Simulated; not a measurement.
# IrB2Co3, PBE: a self-consistent calculation at fixed positions

Program: an electronic-structure code (development build), plane waves with its own PAW datasets. The cell is a known structure type with other elements put in, then strained and with its atoms displaced. It was generated, and needn't be a real material.

## Input

Lengths are in Å, energies in eV and positions fractional. Keys for the starting density, mixing and convergence are left out.

```yaml
crystal:
  lattice:
    - [4.658298, -0.066955, -0.108981]
    - [-2.387134, 4.265268, 0.042136]
    - [-0.066698, -0.008731, 2.828685]
  atoms:
    - { symbol: Ir, position: [0.987007, 0.972441, 0.969363] }
    - { symbol: B, position: [0.311787, 0.678522, 0.037807] }
    - { symbol: B, position: [0.689881, 0.35085, 0.93228] }
    - { symbol: Co, position: [0.509957, 0.033176, 0.532032] }
    - { symbol: Co, position: [0.554212, 0.53506, 0.489672] }
    - { symbol: Co, position: [0.007274, 0.485222, 0.465666] }
kpoints:
  mp_grid: { grid: [5, 4, 6], shift: [0.5, 0.5, 0.0] }
magnetization:
  spin_polarized: false
scf:
  occupations: { method: fermi_dirac }
  lower_state_search: "off"
hamiltonian:
  pseudopotentials: { kind: paw }
  xc: pbe
basis:
  ecutwfc: 420
```

## Result

- Free energy: -27623.7910 eV per cell, -4603.9652 eV per atom (its zero depends on the PAW datasets)
- Energy extrapolated to zero smearing: -27623.6747 eV per cell
- Valence electrons: 74
- k-points at the start of the run: 60
- Spin: not polarised

Electrons near each atom are the smooth valence density's integral over a sphere (radii in Å: Ir 1.40, B 1.15, Co 1.39). The spheres may overlap, only waves up to 11 Å⁻¹ are summed, and the values aren't ionic charges.

| Atom | Electrons |
|---|---|
| Ir 1 | 15.92 |
| B 2 | 3.40 |
| B 3 | 3.89 |
| Co 4 | 17.84 |
| Co 5 | 17.86 |
| Co 6 | 18.15 |

Long-wave Fourier components of the smooth valence density, as its integral over the cell times exp(-iG·r), in electrons:

| h k l | d, Å | Re | Im |
|---|---|---|---|
| 0 1 0 | 4.230 | -3.86 | 1.19 |
| 1 -1 0 | 4.127 | -3.99 | -3.23 |
| 1 0 0 | 4.029 | -2.46 | 6.06 |
| 0 0 1 | 2.826 | -24.7 | 1.08 |
| 1 -2 0 | 2.443 | -1.32 | -9.27 |
| 1 1 0 | 2.382 | -3.22 | -1.62 |
| 1 -1 -1 | 2.375 | 15.5 | -0.14 |
| 1 0 -1 | 2.363 | 17.6 | -0.71 |
| 0 1 -1 | 2.358 | 16.4 | -4.26 |
| 0 1 1 | 2.342 | 17.7 | 8.58 |
| 2 -1 0 | 2.326 | -0.61 | 7.78 |
| 1 -1 1 | 2.291 | 17.3 | 1.45 |
| 1 0 1 | 2.267 | 15.6 | -5.69 |
| 0 2 0 | 2.115 | 33.4 | -4.23 |

This state isn't known to be the ground state.
